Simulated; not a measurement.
# Be3Mg3Au3, r2SCAN: a self-consistent calculation at fixed positions

Program: an electronic-structure code (development build), plane waves with its own PAW datasets. The cell is a known structure type with other elements put in, at an estimated volume. It was generated, and needn't be a real material.

## Input

Lengths are in Å, energies in eV and positions fractional. Keys for the starting density, mixing and convergence are left out.

```yaml
crystal:
  lattice:
    - [6.713541, 0.0, 0.0]
    - [-3.356771, 5.814097, 0.0]
    - [0.0, 0.0, 3.663192]
  atoms:
    - { symbol: Be, position: [0.58449, 0.0, 0.0] }
    - { symbol: Be, position: [0.41551, 0.41551, 0.0] }
    - { symbol: Be, position: [0.0, 0.58449, 0.0] }
    - { symbol: Mg, position: [0.239, 0.0, 0.5] }
    - { symbol: Mg, position: [0.761, 0.761, 0.5] }
    - { symbol: Mg, position: [0.0, 0.239, 0.5] }
    - { symbol: Au, position: [0.3333, 0.6667, 0.5] }
    - { symbol: Au, position: [0.6667, 0.3333, 0.5] }
    - { symbol: Au, position: [0.0, 0.0, 0.0] }
kpoints:
  mp_grid: { grid: [3, 3, 5], shift: [0.0, 0.0, 0.0] }
magnetization:
  spin_polarized: false
scf:
  occupations: { method: fermi_dirac, width: 0.0274 }
  lower_state_search: "off"
hamiltonian:
  pseudopotentials: { kind: paw }
  xc: r2scan
basis:
  ecutwfc: 500
```

## Result

- Free energy: -45548.2294 eV per cell, -5060.9144 eV per atom (its zero depends on the PAW datasets)
- Energy extrapolated to zero smearing: -45548.2211 eV per cell
- Valence electrons: 93
- k-points at the start of the run: 12
- Spin: not polarised

Electrons near each atom are the smooth valence density's integral over a sphere (radii in Å: Be 1.31, Mg 1.40, Au 1.40). The spheres may overlap, only waves up to 11 Å⁻¹ are summed, and the values aren't ionic charges.

| Atom | Electrons |
|---|---|
| Be 1 | 1.42 |
| Be 2 | 1.42 |
| Be 3 | 1.42 |
| Mg 4 | 9.46 |
| Mg 5 | 9.46 |
| Mg 6 | 9.46 |
| Au 7 | 17.95 |
| Au 8 | 17.95 |
| Au 9 | 18.32 |

Long-wave Fourier components of the smooth valence density, as its integral over the cell times exp(-iG·r), in electrons:

| h k l | d, Å | Re | Im |
|---|---|---|---|
| 1 -1 0 | 5.814 | 9.06 | 0.00 |
| 0 1 0 | 5.814 | 9.08 | 0.00 |
| 1 0 0 | 5.814 | 9.08 | 0.00 |
| 0 0 1 | 3.663 | -34.4 | 0.00 |
| 2 -1 0 | 3.357 | 31.4 | 12.6 |
| 1 -2 0 | 3.357 | 31.4 | -12.6 |
| 1 1 0 | 3.357 | 31.4 | -12.6 |
| 1 -1 1 | 3.099 | 15.5 | 0.00 |
| 1 -1 -1 | 3.099 | 15.5 | 0.00 |
| 0 1 1 | 3.099 | 15.5 | 0.00 |
| 0 1 -1 | 3.099 | 15.5 | 0.00 |
| 1 0 1 | 3.099 | 15.5 | 0.00 |
| 1 0 -1 | 3.099 | 15.5 | 0.00 |
| 2 -2 0 | 2.907 | -6.03 | 0.00 |

This state isn't known to be the ground state.
